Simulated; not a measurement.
# Bi8Mg7Ba4, r2SCAN: a self-consistent calculation at fixed positions

Program: an electronic-structure code (development build), plane waves with its own PAW datasets. The cell is a crystal's, with a point defect. It was generated, and needn't be a real material.

## Input

Lengths are in Å, energies in eV and positions fractional. Keys for the starting density, mixing and convergence are left out.

```yaml
crystal:
  lattice:
    - [2.550039, 4.20718, -8.417479]
    - [-5.024093, 8.53862, 0.086088]
    - [2.43504, 4.308916, 8.435575]
  atoms:
    - { symbol: Bi, position: [0.04652, 0.206264, 0.301878] }
    - { symbol: Bi, position: [0.981217, 0.664182, 0.290588] }
    - { symbol: Bi, position: [0.521052, 0.164484, 0.781522] }
    - { symbol: Bi, position: [0.508519, 0.664506, 0.786693] }
    - { symbol: Bi, position: [0.451936, 0.325142, 0.187292] }
    - { symbol: Bi, position: [0.471514, 0.839997, 0.210692] }
    - { symbol: Bi, position: [0.005741, 0.315222, 0.725218] }
    - { symbol: Bi, position: [0.957279, 0.861355, 0.686871] }
    - { symbol: Mg, position: [0.305692, 0.167966, 0.949825] }
    - { symbol: Mg, position: [0.320459, 0.69072, 0.94995] }
    - { symbol: Mg, position: [0.877927, 0.648615, 0.48323] }
    - { symbol: Mg, position: [0.126775, 0.363782, 0.48872] }
    - { symbol: Mg, position: [0.159309, 0.857619, 0.536329] }
    - { symbol: Mg, position: [0.648306, 0.348175, 0.982047] }
    - { symbol: Mg, position: [0.631442, 0.841358, 0.979421] }
    - { symbol: Ba, position: [0.001006, 0.015136, 0.000721] }
    - { symbol: Ba, position: [0.990582, 0.508992, 0.994722] }
    - { symbol: Ba, position: [0.477242, 0.989934, 0.487732] }
    - { symbol: Ba, position: [0.495385, 0.504389, 0.52159] }
kpoints:
  mp_grid: { grid: [3, 2, 3], shift: [0.0, 0.5, 0.0] }
magnetization:
  spin_polarized: false
scf:
  occupations: { method: fermi_dirac }
  lower_state_search: "off"
hamiltonian:
  pseudopotentials: { kind: paw }
  xc: r2scan
basis:
  ecutwfc: 500
```

## Result

- Free energy: -136640.8853 eV per cell, -7191.6255 eV per atom (its zero depends on the PAW datasets)
- Energy extrapolated to zero smearing: -136640.7587 eV per cell
- Valence electrons: 230
- k-points at the start of the run: 9
- Spin: not polarised

Electrons near each atom are the smooth valence density's integral over a sphere (radii in Å: Bi 1.40, Mg 1.40, Ba 1.40). The spheres may overlap, only waves up to 11 Å⁻¹ are summed, and the values aren't ionic charges.

| Atom | Electrons |
|---|---|
| Bi 1 | 13.01 |
| Bi 2 | 13.12 |
| Bi 3 | 13.00 |
| Bi 4 | 13.11 |
| Bi 5 | 12.85 |
| Bi 6 | 12.97 |
| Bi 7 | 13.08 |
| Bi 8 | 12.94 |
| Mg 9 | 9.05 |
| Mg 10 | 8.76 |
| Mg 11 | 8.89 |
| Mg 12 | 8.97 |
| Mg 13 | 8.77 |
| Mg 14 | 8.75 |
| Mg 15 | 8.79 |
| Ba 16 | 7.32 |
| Ba 17 | 7.34 |
| Ba 18 | 7.35 |
| Ba 19 | 7.32 |

Long-wave Fourier components of the smooth valence density, as the integral over the cell of the density times exp(-iG·r), in electrons:

| h k l | d, Å | Re | Im |
|---|---|---|---|
| 0 1 0 | 8.648 | -3.79 | 4.74 |
| 1 0 -1 | 8.425 | -24.4 | 10.7 |
| 1 0 0 | 7.688 | -0.82 | -14.9 |
| 0 0 1 | 7.654 | 7.75 | 9.74 |
| 0 1 1 | 7.646 | 3.76 | -4.65 |
| 1 1 0 | 7.571 | -19.3 | -7.43 |
| 1 -1 -1 | 6.090 | 1.71 | 4.31 |
| 1 1 -1 | 5.982 | 10.9 | -17.4 |
| 1 1 1 | 4.934 | 8.41 | 12.2 |
| 1 -1 0 | 4.815 | 4.45 | -3.98 |
| 0 1 -1 | 4.779 | 3.62 | -13.6 |
| 0 2 1 | 4.774 | -5.97 | -5.00 |
| 1 2 0 | 4.729 | 0.04 | 10.3 |
| 2 0 -1 | 4.717 | -17.5 | 3.55 |

This state isn't known to be the ground state.
